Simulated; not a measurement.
# Ta2O5, PBE with spin-orbit coupling: a self-consistent calculation at fixed positions

Program: an electronic-structure code (development build), plane waves with its own PAW datasets. The cell is strained, with displaced atoms. It was generated, and needn't be a real material.

## Input

Lengths are in Å, energies in eV and positions fractional. Keys for the starting density, mixing and convergence are left out.

```yaml
crystal:
  lattice:
    - [2.66286008, 2.40624295, 0.0596628]
    - [2.56566678, -2.29816812, 0.02428056]
    - [1.74005291, -0.00405497, -5.52167825]
  atoms:
    - { symbol: Ta, position: [0.20396247, 0.18176571, 0.74250036] }
    - { symbol: Ta, position: [0.83410714, 0.76204182, 0.2891046] }
    - { symbol: O, position: [0.33847658, 0.04307704, 0.06662468] }
    - { symbol: O, position: [0.99027218, 0.66277893, 0.89799908] }
    - { symbol: O, position: [0.77885342, 0.40515152, 0.67405638] }
    - { symbol: O, position: [0.62056496, 0.21738717, 0.31501681] }
    - { symbol: O, position: [0.19966498, 0.80796717, 0.4946886] }
kpoints:
  mp_grid: { grid: [5, 5, 3], shift: [0.0, 0.5, 0.5] }
magnetization:
  noncollinear: true
  spin_orbit: true
scf:
  occupations: { method: fermi_dirac, width: 0.097 }
hamiltonian:
  pseudopotentials: { kind: paw_fr }
  xc: pbe
basis:
  ecutwfc: 420
```

## Result

- Free energy: -22747.2390 eV per cell, -3249.6056 eV per atom (its zero depends on the PAW datasets)
- Energy extrapolated to zero smearing: -22747.2386 eV per cell
- Valence electrons: 56
- k-points at the start of the run: 38
- Spin: spinor wavefunctions, with every site's spin moment under 0.01 μB

Electrons near each atom are the smooth valence density's integral over a sphere (radii in Å: Ta 1.40, O 0.95). The spheres may overlap, only waves up to 11 Å⁻¹ are summed, and the values aren't ionic charges.

| Atom | Electrons |
|---|---|
| Ta 1 | 12.26 |
| Ta 2 | 12.04 |
| O 3 | 5.75 |
| O 4 | 5.81 |
| O 5 | 5.98 |
| O 6 | 6.00 |
| O 7 | 5.86 |

Long-wave Fourier components of the smooth valence density, as its integral over the cell times exp(-iG·r), in electrons:

| h k l | d, Å | Re | Im |
|---|---|---|---|
| 0 0 1 | 5.548 | -3.61 | 1.02 |
| 1 0 0 | 3.505 | 7.14 | -1.11 |
| 0 1 0 | 3.355 | 4.43 | 0.55 |
| 1 0 1 | 3.254 | 9.45 | 2.67 |
| 0 1 1 | 3.167 | 9.77 | -5.94 |
| 0 0 2 | 2.774 | -8.02 | 3.09 |
| 1 0 -1 | 2.738 | -7.61 | -8.92 |
| 0 1 -1 | 2.645 | -4.89 | 4.47 |
| 1 1 1 | 2.575 | 0.78 | -0.49 |
| 1 1 0 | 2.504 | -5.50 | -0.36 |
| 1 0 2 | 2.408 | -4.87 | -5.23 |
| 0 1 2 | 2.387 | -3.75 | 6.43 |
| 1 -1 0 | 2.350 | -2.47 | -16.7 |
| 1 1 2 | 2.197 | -5.29 | -1.41 |

This state isn't known to be the ground state.
